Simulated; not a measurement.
# B2Ru3Sm, PBE: a self-consistent calculation at fixed positions

Program: an electronic-structure code (development build), plane waves with its own PAW datasets. The cell is strained, with displaced atoms. It was generated, and needn't be a real material.

## Input

Lengths are in Å, energies in eV and positions fractional. Keys for the starting density, mixing and convergence are left out.

```yaml
crystal:
  lattice:
    - [5.659532, -0.00661, -0.051351]
    - [-2.83549, 4.864756, 0.013826]
    - [-0.0278, -0.007408, 3.068554]
  atoms:
    - { symbol: B, position: [0.343902, 0.670923, 0.024063] }
    - { symbol: B, position: [0.655493, 0.325396, 0.981979] }
    - { symbol: Ru, position: [0.500436, 0.993783, 0.504313] }
    - { symbol: Ru, position: [0.487324, 0.489772, 0.488549] }
    - { symbol: Ru, position: [0.004165, 0.499471, 0.504662] }
    - { symbol: Sm, position: [0.997384, 0.990753, 0.998647] }
kpoints:
  mp_grid: { grid: [4, 4, 6], shift: [0.5, 0.0, 0.0] }
magnetization:
  spin_polarized: false
scf:
  occupations: { method: fermi_dirac }
  lower_state_search: "off"
hamiltonian:
  pseudopotentials: { kind: paw }
  xc: pbe
basis:
  ecutwfc: 420
```

## Result

- Free energy: -26190.5433 eV per cell, -4365.0905 eV per atom (its zero depends on the PAW datasets)
- Energy extrapolated to zero smearing: -26190.1805 eV per cell
- Valence electrons: 70
- k-points at the start of the run: 48
- Spin: not polarised

Electrons near each atom are the smooth valence density's integral over a sphere (radii in Å: B 1.15, Ru 1.40, Sm 1.40). The spheres may overlap, only waves up to 11 Å⁻¹ are summed, and the values aren't ionic charges.

| Atom | Electrons |
|---|---|
| B 1 | 3.07 |
| B 2 | 2.96 |
| Ru 3 | 15.38 |
| Ru 4 | 15.37 |
| Ru 5 | 15.27 |
| Sm 6 | 13.76 |

Long-wave Fourier components of the smooth valence density, as its integral over the cell times exp(-iG·r), in electrons:

| h k l | d, Å | Re | Im |
|---|---|---|---|
| 1 -1 0 | 4.896 | -2.91 | 0.65 |
| 1 0 0 | 4.886 | -3.25 | -1.16 |
| 0 1 0 | 4.861 | -2.88 | 0.32 |
| 0 0 1 | 3.068 | -17.8 | -0.14 |
| 2 -1 0 | 2.829 | 1.35 | -0.99 |
| 1 -2 0 | 2.815 | 1.30 | 0.03 |
| 1 1 0 | 2.809 | 1.17 | 1.80 |
| 1 0 -1 | 2.620 | 14.9 | 0.27 |
| 1 -1 -1 | 2.615 | 14.5 | -0.03 |
| 0 1 -1 | 2.600 | 14.5 | -0.02 |
| 0 1 1 | 2.589 | 14.8 | 1.32 |
| 1 -1 1 | 2.584 | 14.9 | -2.00 |
| 1 0 1 | 2.577 | 14.1 | 1.67 |
| 2 -2 0 | 2.448 | 28.9 | -1.41 |

This state isn't known to be the ground state.
